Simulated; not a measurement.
# Fe2S4Cs4, a composed functional +U: a self-consistent calculation at fixed positions

Program: an electronic-structure code (development build), plane waves with its own PAW datasets. The cell is a known structure type with other elements put in, then strained and with its atoms displaced. It was generated, and needn't be a real material.

## Input

Lengths are in Å, energies in eV and positions fractional. Keys for the starting density, mixing and convergence are left out.

```yaml
crystal:
  lattice:
    - [-0.052592, -0.01274, 6.412918]
    - [7.692688, 0.060261, -0.062227]
    - [3.927354, 6.868992, -3.251259]
  atoms:
    - { symbol: Fe, position: [0.238822, 0.029427, 0.018187] }
    - { symbol: Fe, position: [0.730699, 0.013502, 0.991682] }
    - { symbol: S, position: [0.916638, 0.283716, 0.808951] }
    - { symbol: S, position: [0.119681, 0.704934, 0.179313] }
    - { symbol: S, position: [0.592754, 0.100288, 0.162094] }
    - { symbol: S, position: [0.388168, 0.929429, 0.762606] }
    - { symbol: Cs, position: [0.124193, 0.188895, 0.284531] }
    - { symbol: Cs, position: [0.839045, 0.820598, 0.702232] }
    - { symbol: Cs, position: [0.371146, 0.476239, 0.723136] }
    - { symbol: Cs, position: [0.660594, 0.474838, 0.32198] }
kpoints:
  mp_grid: { grid: [3, 3, 3], shift: [0.0, 0.5, 0.0] }
magnetization:
  spin_polarized: false
scf:
  occupations: { method: gaussian, width: 0.0491 }
  lower_state_search: "off"
hamiltonian:
  pseudopotentials: { kind: paw }
  xc: { exchange: r2scan, correlation: pbe }
  hubbard:
    projectors: all-electron-ortho-atomic
    sites: [{ species: Fe, l: d, u_eff: 1.8 }]
basis:
  ecutwfc: 500
```

## Result

- Free energy: -35339.0751 eV per cell, -3533.9075 eV per atom (its zero depends on the PAW datasets)
- Energy extrapolated to zero smearing: -35339.0751 eV per cell
- Valence electrons: 92
- k-points at the start of the run: 14
- Spin: not polarised

Electrons near each atom are the smooth valence density's integral over a sphere (radii in Å: Fe 1.40, S 1.32, Cs 1.40). The spheres may overlap, only waves up to 11 Å⁻¹ are summed, and the values aren't ionic charges.

| Atom | Electrons |
|---|---|
| Fe 1 | 15.25 |
| Fe 2 | 15.11 |
| S 3 | 5.38 |
| S 4 | 5.27 |
| S 5 | 5.45 |
| S 6 | 5.24 |
| Cs 7 | 6.72 |
| Cs 8 | 6.71 |
| Cs 9 | 6.71 |
| Cs 10 | 6.70 |

Eigenvalues of the Hubbard occupation matrices (for one spin):

- Fe 1 3d: 0.12 0.21 0.97 0.98 0.99
- Fe 2 3d: 0.14 0.19 0.98 0.98 0.99

Long-wave Fourier components of the smooth valence density, as its integral over the cell times exp(-iG·r), in electrons:

| h k l | d, Å | Re | Im |
|---|---|---|---|
| 0 0 1 | 6.832 | 29.1 | 0.63 |
| 0 1 1 | 6.748 | 25.3 | -4.56 |
| 0 1 0 | 6.657 | 27.4 | -7.15 |
| 1 0 -1 | 5.813 | 2.53 | 0.68 |
| 1 0 0 | 5.796 | -0.64 | 0.14 |
| 1 -1 -1 | 4.965 | 2.33 | -0.71 |
| 1 1 0 | 4.886 | -0.35 | -0.17 |
| 1 -1 -2 | 4.042 | 2.42 | -2.83 |
| 1 -1 0 | 3.991 | 1.06 | -0.24 |
| 1 1 1 | 3.988 | -5.70 | 1.04 |
| 1 1 -1 | 3.961 | 1.24 | 4.10 |
| 0 1 2 | 3.946 | 32.4 | -8.06 |
| 0 1 -1 | 3.892 | 32.9 | -4.40 |
| 0 2 1 | 3.846 | 5.11 | -8.73 |

This state isn't known to be the ground state.
